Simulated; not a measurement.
# Rb4Na2Cr2F12, r2SCAN: a self-consistent calculation at fixed positions

Program: an electronic-structure code (development build), plane waves with its own PAW datasets. The cell is a slab in vacuum. It was generated, and needn't be a real material.

## Input

Lengths are in Å, energies in eV and positions fractional. Keys for the starting density, mixing and convergence are left out.

```yaml
crystal:
  lattice:
    - [5.799116, 0.0, 0.0]
    - [-3.154019, -4.950785, 0.0]
    - [0.0, 0.0, 25.15382308]
  atoms:
    - { symbol: Rb, position: [0.550737, 0.489612, 0.47770911] }
    - { symbol: Rb, position: [0.887913, 0.205006, 0.6620792] }
    - { symbol: Rb, position: [0.867875, 0.129974, 0.38584326] }
    - { symbol: Rb, position: [0.239857, 0.86213, 0.56951845] }
    - { symbol: Na, position: [0.541654, 0.45419, 0.3379208] }
    - { symbol: Na, position: [0.893128, 0.188862, 0.52300859] }
    - { symbol: Cr, position: [0.21418, 0.83133, 0.42721026], spin: 3.0 }
    - { symbol: Cr, position: [0.570343, 0.535194, 0.61799902], spin: 3.0 }
    - { symbol: F, position: [0.37158, 0.122676, 0.38721919] }
    - { symbol: F, position: [0.711811, 0.828426, 0.57385738] }
    - { symbol: F, position: [0.526857, 0.9721, 0.47411168] }
    - { symbol: F, position: [0.884056, 0.703172, 0.66040093] }
    - { symbol: F, position: [0.071978, 0.534771, 0.47301431] }
    - { symbol: F, position: [0.419837, 0.238265, 0.66083115] }
    - { symbol: F, position: [0.912148, 0.667319, 0.38903625] }
    - { symbol: F, position: [0.259311, 0.378661, 0.57388216] }
    - { symbol: F, position: [0.074491, 0.000203, 0.47400065] }
    - { symbol: F, position: [0.422871, 0.703215, 0.65601839] }
    - { symbol: F, position: [0.379476, 0.670498, 0.38582641] }
    - { symbol: F, position: [0.720584, 0.383098, 0.5735015] }
kpoints:
  mp_grid: { grid: [4, 4, 1], shift: [0.5, 0.5, 0.0] }
magnetization:
  spin_polarized: true
scf:
  occupations: { method: cold, width: 0.1645 }
hamiltonian:
  pseudopotentials: { kind: paw }
  xc: r2scan
efield:
  axis: 3
  dipole_correction: true
basis:
  ecutwfc: 500
```

## Result

- Free energy: -32595.9923 eV per cell, -1629.7996 eV per atom (its zero depends on the PAW datasets)
- Energy extrapolated to zero smearing: -32595.9879 eV per cell
- Valence electrons: 166
- k-points at the start of the run: 8
- Spin: collinear
- Total spin moment of the cell: about 5.3 μB

Electrons near each atom are the smooth valence density's integral over a sphere (radii in Å: Rb 1.40, Na 1.40, Cr 1.40, F 0.96). The spheres may overlap, only waves up to 11 Å⁻¹ are summed, and the values aren't ionic charges. The spin moments are the program's own, from other spheres that don't overlap.

| Atom | Electrons | Spin moment, μB |
|---|---|---|
| Rb 1 | 7.51 | 0.00 |
| Rb 2 | 7.48 | 0.00 |
| Rb 3 | 7.49 | 0.00 |
| Rb 4 | 7.50 | 0.00 |
| Na 5 | 8.39 | 0.00 |
| Na 6 | 8.62 | 0.00 |
| Cr 7 | 14.94 | 2.23 |
| Cr 8 | 14.84 | 2.07 |
| F 9 | 6.84 | 0.04 |
| F 10 | 6.80 | 0.01 |
| F 11 | 6.77 | 0.02 |
| F 12 | 6.73 | 0.01 |
| F 13 | 6.79 | 0.02 |
| F 14 | 6.75 | 0.01 |
| F 15 | 6.82 | 0.04 |
| F 16 | 6.78 | 0.01 |
| F 17 | 6.76 | 0.01 |
| F 18 | 6.75 | 0.03 |
| F 19 | 6.76 | 0.01 |
| F 20 | 6.78 | 0.02 |

Long-wave Fourier components of the smooth valence density, as the integral over the cell of the density times exp(-iG·r), in electrons:

| h k l | d, Å | Re | Im |
|---|---|---|---|
| 0 0 1 | 25.154 | -131 | 11.2 |
| 0 0 2 | 12.577 | 51.7 | -9.23 |
| 0 0 3 | 8.385 | 18.3 | -5.27 |
| 0 0 4 | 6.288 | -41.8 | 17.9 |
| 1 -1 0 | 5.115 | 7.61 | -9.65 |
| 0 0 5 | 5.031 | 23.6 | -16.0 |
| 1 -1 1 | 5.012 | -8.26 | 15.6 |
| 1 -1 -1 | 5.012 | 4.32 | -2.83 |
| 0 1 0 | 4.951 | -11.0 | 9.21 |
| 1 0 0 | 4.891 | -13.9 | -1.20 |
| 0 1 1 | 4.858 | 8.14 | -15.8 |
| 0 1 -1 | 4.858 | 1.70 | -0.54 |
| 1 0 1 | 4.801 | -3.41 | -0.78 |
| 1 0 -1 | 4.801 | 17.6 | 7.08 |

This state isn't known to be the ground state.
